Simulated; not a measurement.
# GaPt, PBE: a self-consistent calculation at fixed positions

Program: an electronic-structure code (development build), plane waves with its own PAW datasets. The system is an isolated atom, molecule or cluster in a periodic box.

## Input

Lengths are in Å, energies in eV and positions fractional. Keys for the starting density, mixing and convergence are left out.

```yaml
crystal:
  lattice:
    - [12.536037, 0.0, 0.0]
    - [0.0, 12.44672, 0.0]
    - [0.0, 0.0, 13.862918]
  atoms:
    - { symbol: Ga, position: [0.572203991, 0.435210775, 0.39864544], spin: 1.0 }
    - { symbol: Pt, position: [0.427796009, 0.564789225, 0.60135456], spin: 2.0 }
kpoints:
  mp_grid: { grid: [1, 1, 1], shift: [0.0, 0.0, 0.0] }
magnetization:
  spin_polarized: true
scf:
  occupations: { method: gaussian, width: 0.1341 }
hamiltonian:
  pseudopotentials: { kind: paw }
  xc: pbe
basis:
  ecutwfc: 420
```

## Result

- Free energy: -16299.6294 eV per cell, -8149.8147 eV per atom (its zero depends on the PAW datasets)
- Energy extrapolated to zero smearing: -16299.5928 eV per cell
- Valence electrons: 31
- k-points at the start of the run: 1
- Spin: collinear
- Total spin moment of the cell: about 1.0 μB

Electrons near each atom are the smooth valence density's integral over a sphere (radii in Å: Ga 1.40, Pt 1.40). The spheres may overlap, only waves up to 11 Å⁻¹ are summed, and the values aren't ionic charges. The spin moments are the program's own, from other spheres that don't overlap.

| Atom | Electrons | Spin moment, μB |
|---|---|---|
| Ga 1 | 11.38 | -0.07 |
| Pt 2 | 16.50 | 1.02 |

Long-wave Fourier components of the smooth valence density, as its integral over the cell times exp(-iG·r), in electrons:

| h k l | d, Å | Re | Im |
|---|---|---|---|
| 0 0 1 | 13.863 | -24.3 | 3.27 |
| 1 0 0 | 12.536 | -27.0 | -2.38 |
| 0 1 0 | 12.447 | -27.6 | 2.14 |
| 1 0 1 | 9.298 | 28.8 | -0.93 |
| 1 0 -1 | 9.298 | 13.6 | 4.64 |
| 0 1 1 | 9.261 | 14.8 | -4.52 |
| 0 1 -1 | 9.261 | 28.5 | 1.17 |
| 1 1 0 | 8.833 | 29.1 | 0.24 |
| 1 -1 0 | 8.833 | 19.0 | 3.89 |
| 1 1 1 | 7.449 | -23.7 | 2.69 |
| 1 1 -1 | 7.449 | -22.1 | -3.06 |
| 1 -1 1 | 7.449 | -27.7 | -1.07 |
| 1 -1 -1 | 7.449 | -2.22 | -4.99 |
| 0 0 2 | 6.931 | 8.31 | -4.59 |

This state isn't known to be the ground state.
